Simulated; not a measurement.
# SeCs2As6, a composed functional: a self-consistent calculation at fixed positions

Program: an electronic-structure code (development build), plane waves with its own PAW datasets. The cell is a known structure type with other elements put in, at an estimated volume, with no exact symmetry. It was generated, and needn't be a real material.

## Input

Lengths are in Å, energies in eV and positions fractional. Keys for the starting density, mixing and convergence are left out.

```yaml
crystal:
  lattice:
    - [-0.00716709, 4.80039699, 4.78380275]
    - [4.81057518, 0.0013883, 4.77524737]
    - [4.8473091, 4.82857454, -0.03534562]
  atoms:
    - { symbol: Se, position: [0.006136, 0.993017, 0.995601] }
    - { symbol: Cs, position: [0.242078, 0.265722, 0.227945] }
    - { symbol: Cs, position: [0.751472, 0.755221, 0.739508] }
    - { symbol: As, position: [0.784639, 0.217552, 0.250008] }
    - { symbol: As, position: [0.225403, 0.754995, 0.24407] }
    - { symbol: As, position: [0.243223, 0.758193, 0.762033] }
    - { symbol: As, position: [0.761333, 0.250405, 0.769235] }
    - { symbol: As, position: [0.214274, 0.217334, 0.781] }
    - { symbol: As, position: [0.760206, 0.762828, 0.246508] }
kpoints:
  mp_grid: { grid: [3, 3, 3], shift: [0.5, 0.5, 0.0] }
magnetization:
  spin_polarized: false
scf:
  occupations: { method: fermi_dirac }
  lower_state_search: "off"
hamiltonian:
  pseudopotentials: { kind: paw }
  xc: { exchange: b88, correlation: pbe }
basis:
  ecutwfc: 420
```

## Result

- Free energy: -46059.5864 eV per cell, -5117.7318 eV per atom (its zero depends on the PAW datasets)
- Energy extrapolated to zero smearing: -46059.4634 eV per cell
- Valence electrons: 124
- k-points at the start of the run: 14
- Spin: not polarised

Electrons near each atom are the smooth valence density's integral over a sphere (radii in Å: Se 1.40, Cs 1.40, As 1.40). The spheres may overlap, only waves up to 11 Å⁻¹ are summed, and the values aren't ionic charges.

| Atom | Electrons |
|---|---|
| Se 1 | 16.33 |
| Cs 2 | 6.77 |
| Cs 3 | 6.77 |
| As 4 | 13.94 |
| As 5 | 14.00 |
| As 6 | 13.99 |
| As 7 | 13.96 |
| As 8 | 14.25 |
| As 9 | 13.94 |

Long-wave Fourier components of the smooth valence density, as its integral over the cell times exp(-iG·r), in electrons:

| h k l | d, Å | Re | Im |
|---|---|---|---|
| 0 0 1 | 5.598 | 20.3 | 0.08 |
| 1 0 0 | 5.554 | 24.4 | -0.40 |
| 1 1 1 | 5.543 | 23.7 | 0.59 |
| 0 1 0 | 5.541 | 20.9 | 1.14 |
| 0 1 1 | 4.832 | 27.3 | -2.50 |
| 1 0 1 | 4.814 | 27.3 | -4.81 |
| 1 1 0 | 4.797 | 28.2 | -2.52 |
| 1 1 2 | 3.421 | -1.87 | 4.35 |
| 1 0 -1 | 3.420 | -1.36 | -2.02 |
| 0 1 -1 | 3.407 | -1.88 | -2.26 |
| 1 -1 0 | 3.400 | -1.48 | 2.21 |
| 1 2 1 | 3.389 | -1.38 | -2.91 |
| 2 1 1 | 3.389 | -0.71 | -5.73 |
| 0 1 2 | 2.925 | 10.6 | 0.56 |

This state isn't known to be the ground state.
